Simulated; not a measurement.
# BeK4In2, a composed functional: a self-consistent calculation at fixed positions

Program: an electronic-structure code (development build), plane waves with its own PAW datasets. The cell is a known structure type with other elements put in, then strained and with its atoms displaced. It was generated, and needn't be a real material.

## Input

Lengths are in Å, energies in eV and positions fractional. Keys for the starting density, mixing and convergence are left out.

```yaml
crystal:
  lattice:
    - [2.853145, 4.979944, -0.004109]
    - [-3.010642, 5.070876, 0.076346]
    - [-0.069302, -3.287131, 9.029191]
  atoms:
    - { symbol: Be, position: [0.012103, 0.040158, 0.036556] }
    - { symbol: K, position: [0.397313, 0.390352, 0.127548] }
    - { symbol: K, position: [0.589547, 0.671576, 0.873933] }
    - { symbol: In, position: [0.109062, 0.060752, 0.235904] }
    - { symbol: In, position: [0.878456, 0.937815, 0.752257] }
    - { symbol: K, position: [0.199498, 0.229695, 0.621071] }
    - { symbol: K, position: [0.784412, 0.813074, 0.380064] }
kpoints:
  mp_grid: { grid: [4, 4, 2], shift: [0.5, 0.5, 0.0] }
magnetization:
  spin_polarized: false
scf:
  occupations: { method: fermi_dirac }
  lower_state_search: "off"
hamiltonian:
  pseudopotentials: { kind: paw }
  xc: { exchange: slater, correlation: lyp }
basis:
  ecutwfc: 420
```

## Result

- Free energy: -16785.6162 eV per cell, -2397.9452 eV per atom (its zero depends on the PAW datasets)
- Energy extrapolated to zero smearing: -16785.5307 eV per cell
- Valence electrons: 64
- k-points at the start of the run: 16
- Spin: not polarised

Electrons near each atom are the smooth valence density's integral over a sphere (radii in Å: Be 1.31, K 1.40, In 1.40). The spheres may overlap, only waves up to 11 Å⁻¹ are summed, and the values aren't ionic charges.

| Atom | Electrons |
|---|---|
| Be 1 | 2.38 |
| K 2 | 7.83 |
| K 3 | 7.82 |
| In 4 | 11.75 |
| In 5 | 11.44 |
| K 6 | 7.83 |
| K 7 | 7.83 |

Long-wave Fourier components of the smooth valence density, as its integral over the cell times exp(-iG·r), in electrons:

| h k l | d, Å | Re | Im |
|---|---|---|---|
| 0 0 1 | 9.050 | 2.59 | -0.43 |
| 0 1 0 | 5.070 | 15.7 | 0.99 |
| 1 1 -1 | 4.928 | 15.4 | 1.04 |
| 1 0 0 | 4.899 | 9.17 | 0.21 |
| 0 1 -1 | 4.752 | -0.04 | 0.92 |
| 1 1 0 | 4.732 | -0.26 | 0.77 |
| 1 0 -1 | 4.713 | 1.76 | -0.49 |
| 0 0 2 | 4.525 | -18.2 | -2.14 |
| 0 1 1 | 4.154 | -11.7 | 0.84 |
| 1 1 -2 | 4.012 | -12.2 | 1.69 |
| 1 0 1 | 3.993 | -17.0 | -1.40 |
| 1 1 1 | 3.712 | 5.78 | -4.20 |
| 1 0 -2 | 3.706 | 7.22 | 1.79 |
| 0 1 -2 | 3.674 | 5.81 | -1.83 |

This state isn't known to be the ground state.
